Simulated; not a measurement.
# Ga2Mn6C2, PBE: a self-consistent calculation at fixed positions

Program: an electronic-structure code (development build), plane waves with its own PAW datasets. The cell is a slab in vacuum. It was generated, and needn't be a real material.

## Input

Lengths are in Å, energies in eV and positions fractional. Keys for the starting density, mixing and convergence are left out.

```yaml
crystal:
  lattice:
    - [3.973988, 0.0, 0.0]
    - [-0.010807, -3.880909, 0.0]
    - [0.0, 0.0, 17.71643]
  atoms:
    - { symbol: Ga, position: [0.965947, 0.000561, 0.163979] }
    - { symbol: Ga, position: [0.972674, 0.009452, 0.385707] }
    - { symbol: Mn, position: [0.995894, 0.501728, 0.050554] }
    - { symbol: Mn, position: [0.976548, 0.510953, 0.270238] }
    - { symbol: Mn, position: [0.486107, 0.509535, 0.160816] }
    - { symbol: Mn, position: [0.463092, 0.505425, 0.384315] }
    - { symbol: Mn, position: [0.4927, 0.006874, 0.056916] }
    - { symbol: Mn, position: [0.463929, 0.009687, 0.27237] }
    - { symbol: C, position: [0.480819, 0.496443, 0.056244] }
    - { symbol: C, position: [0.4785, 0.512342, 0.272227] }
kpoints:
  mp_grid: { grid: [5, 5, 1], shift: [0.5, 0.0, 0.0] }
magnetization:
  spin_polarized: false
scf:
  occupations: { method: gaussian, width: 0.0131 }
  lower_state_search: "off"
hamiltonian:
  pseudopotentials: { kind: paw }
  xc: pbe
basis:
  ecutwfc: 420
```

## Result

- Free energy: -31455.2491 eV per cell, -3145.5249 eV per atom (its zero depends on the PAW datasets)
- Energy extrapolated to zero smearing: -31455.2481 eV per cell
- Valence electrons: 124
- k-points at the start of the run: 13
- Spin: not polarised

Electrons near each atom are the smooth valence density's integral over a sphere (radii in Å: Ga 1.40, Mn 1.40, C 1.06). The spheres may overlap, only waves up to 11 Å⁻¹ are summed, and the values aren't ionic charges.

| Atom | Electrons |
|---|---|
| Ga 1 | 12.09 |
| Ga 2 | 11.88 |
| Mn 3 | 14.63 |
| Mn 4 | 14.89 |
| Mn 5 | 15.09 |
| Mn 6 | 14.34 |
| Mn 7 | 14.84 |
| Mn 8 | 14.97 |
| C 9 | 4.12 |
| C 10 | 4.16 |

Long-wave Fourier components of the smooth valence density, as its integral over the cell times exp(-iG·r), in electrons:

| h k l | d, Å | Re | Im |
|---|---|---|---|
| 0 0 1 | 17.716 | 20.9 | -86.2 |
| 0 0 2 | 8.858 | -14.8 | -9.03 |
| 0 0 3 | 5.905 | 17.0 | -20.6 |
| 0 0 4 | 4.429 | -6.35 | -17.5 |
| 1 0 0 | 3.974 | -8.91 | -1.76 |
| 0 1 0 | 3.881 | -8.93 | 0.33 |
| 1 0 1 | 3.878 | -3.43 | 7.47 |
| 1 0 -1 | 3.878 | -1.04 | -5.61 |
| 0 1 1 | 3.791 | -1.97 | 5.81 |
| 0 1 -1 | 3.791 | -3.14 | -5.68 |
| 1 0 2 | 3.626 | 3.29 | 2.04 |
| 1 0 -2 | 3.626 | -0.55 | -1.71 |
| 0 1 2 | 3.555 | 0.87 | -0.29 |
| 0 1 -2 | 3.555 | 0.01 | -1.60 |

This state isn't known to be the ground state.
